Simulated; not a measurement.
# BiSmAs2, PBE: a self-consistent calculation at fixed positions

Program: an electronic-structure code (development build), plane waves with its own PAW datasets. The cell is a known structure type with other elements put in, then strained and with its atoms displaced. It was generated, and needn't be a real material.

## Input

Lengths are in Å, energies in eV and positions fractional. Keys for the starting density, mixing and convergence are left out.

```yaml
crystal:
  lattice:
    - [2.107236, 3.87455, 0.048228]
    - [-2.222053, 3.94084, 0.013439]
    - [0.092389, -2.549747, 6.855566]
  atoms:
    - { symbol: Bi, position: [0.996526, 0.999809, 0.01429] }
    - { symbol: Sm, position: [0.502348, 0.484006, 0.483217] }
    - { symbol: As, position: [0.082729, 0.101801, 0.318046] }
    - { symbol: As, position: [0.903155, 0.907439, 0.688607] }
kpoints:
  mp_grid: { grid: [5, 5, 3], shift: [0.5, 0.0, 0.5] }
magnetization:
  spin_polarized: false
scf:
  occupations: { method: fermi_dirac }
  lower_state_search: "off"
hamiltonian:
  pseudopotentials: { kind: paw }
  xc: pbe
basis:
  ecutwfc: 420
```

## Result

- Free energy: -30345.5632 eV per cell, -7586.3908 eV per atom (its zero depends on the PAW datasets)
- Energy extrapolated to zero smearing: -30345.1777 eV per cell
- Valence electrons: 61
- k-points at the start of the run: 38
- Spin: not polarised

Electrons near each atom are the smooth valence density's integral over a sphere (radii in Å: Bi 1.40, Sm 1.40, As 1.40). The spheres may overlap, only waves up to 11 Å⁻¹ are summed, and the values aren't ionic charges.

| Atom | Electrons |
|---|---|
| Bi 1 | 13.43 |
| Sm 2 | 13.85 |
| As 3 | 14.82 |
| As 4 | 14.41 |

Long-wave Fourier components of the smooth valence density, as its integral over the cell times exp(-iG·r), in electrons:

| h k l | d, Å | Re | Im |
|---|---|---|---|
| 0 0 1 | 6.875 | -11.8 | -2.36 |
| 1 1 -1 | 3.826 | 15.2 | 1.93 |
| 0 1 0 | 3.766 | 18.1 | -1.62 |
| 1 0 0 | 3.692 | 18.4 | 1.20 |
| 1 1 0 | 3.673 | 28.5 | 1.22 |
| 0 1 -1 | 3.602 | 23.9 | 0.79 |
| 1 0 -1 | 3.490 | 22.2 | 0.06 |
| 0 0 2 | 3.437 | 3.32 | 1.12 |
| 1 1 -2 | 3.089 | -2.44 | -0.57 |
| 0 1 1 | 3.068 | -0.68 | 1.96 |
| 1 0 1 | 3.058 | 0.01 | -0.18 |
| 1 1 1 | 2.860 | -20.4 | -2.00 |
| 0 1 -2 | 2.818 | -19.9 | 2.00 |
| 1 0 -2 | 2.740 | -19.0 | 1.63 |

This state isn't known to be the ground state.
